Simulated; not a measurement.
# MnNbF6, a composed functional: a self-consistent calculation at fixed positions

Program: an electronic-structure code (development build), plane waves with its own PAW datasets. The cell is strained, with displaced atoms. It was generated, and needn't be a real material.

## Input

Lengths are in Å, energies in eV and positions fractional. Keys for the starting density, mixing and convergence are left out.

```yaml
crystal:
  lattice:
    - [5.128662, -0.011962, 0.116657]
    - [-2.57469, 4.800221, -0.170326]
    - [0.110883, -3.311424, 4.96225]
  atoms:
    - { symbol: Mn, position: [0.49536, 0.989825, 0.488671] }
    - { symbol: Nb, position: [0.006851, 0.006159, 0.998756] }
    - { symbol: F, position: [0.336365, 0.478521, 0.240051] }
    - { symbol: F, position: [0.759204, 0.104174, 0.244872] }
    - { symbol: F, position: [0.140037, 0.901191, 0.245025] }
    - { symbol: F, position: [0.656936, 0.527048, 0.762241] }
    - { symbol: F, position: [0.245194, 0.897765, 0.757859] }
    - { symbol: F, position: [0.859416, 0.095382, 0.757646] }
kpoints:
  mp_grid: { grid: [3, 3, 2], shift: [0, 0, 0] }
magnetization:
  spin_polarized: false
scf:
  occupations: { method: gaussian, width: 0.017 }
hamiltonian:
  pseudopotentials: { kind: paw }
  xc:
    exchange: pbe
    correlation: pbe
    exx: { coeff: 0.202, omega: 0.11 }
basis:
  ecutwfc: 420
```

## Result

The hybrid ran on the mesh above. Its free energy and density were then corrected to a 4×5×4 mesh, by adding the change that a PBE run showed between the two meshes.

- Free energy: -13303.2395 eV per cell, -1662.9049 eV per atom (its zero depends on the PAW datasets)
- Valence electrons: 70
- k-points at the start of the run: 10
- Spin: not polarised

Electrons near each atom are the smooth valence density's integral over a sphere (radii in Å: Mn 1.40, Nb 1.40, F 0.96). The spheres may overlap, only waves up to 11 Å⁻¹ are summed, and the values aren't ionic charges.

| Atom | Electrons |
|---|---|
| Mn 1 | 14.30 |
| Nb 2 | 11.81 |
| F 3 | 6.77 |
| F 4 | 6.78 |
| F 5 | 6.73 |
| F 6 | 6.75 |
| F 7 | 6.79 |
| F 8 | 6.74 |

Long-wave Fourier components of the smooth valence density, as the integral over the cell of the density times exp(-iG·r), in electrons:

| h k l | d, Å | Re | Im |
|---|---|---|---|
| 0 0 1 | 4.880 | -1.35 | -0.85 |
| 0 1 -1 | 4.617 | -1.16 | -0.41 |
| 1 0 0 | 4.333 | -1.59 | -0.84 |
| 1 -1 0 | 4.251 | -1.35 | 0.74 |
| 1 -1 1 | 3.958 | 27.4 | 0.84 |
| 0 1 0 | 3.925 | 27.6 | 0.71 |
| 1 0 -1 | 3.814 | 27.0 | -0.44 |
| 0 1 -2 | 2.976 | 10.1 | -1.57 |
| 1 0 1 | 2.866 | 9.57 | 0.48 |
| 1 -1 -1 | 2.764 | 10.1 | -1.50 |
| 1 -2 1 | 2.714 | 2.23 | -0.14 |
| 1 1 -1 | 2.707 | 1.98 | -0.25 |
| 2 -1 0 | 2.562 | 2.20 | 0.09 |
| 1 -1 2 | 2.529 | -4.61 | -1.19 |

This state isn't known to be the ground state. Spin polarisation was switched off, and a magnetic state may lie much lower.
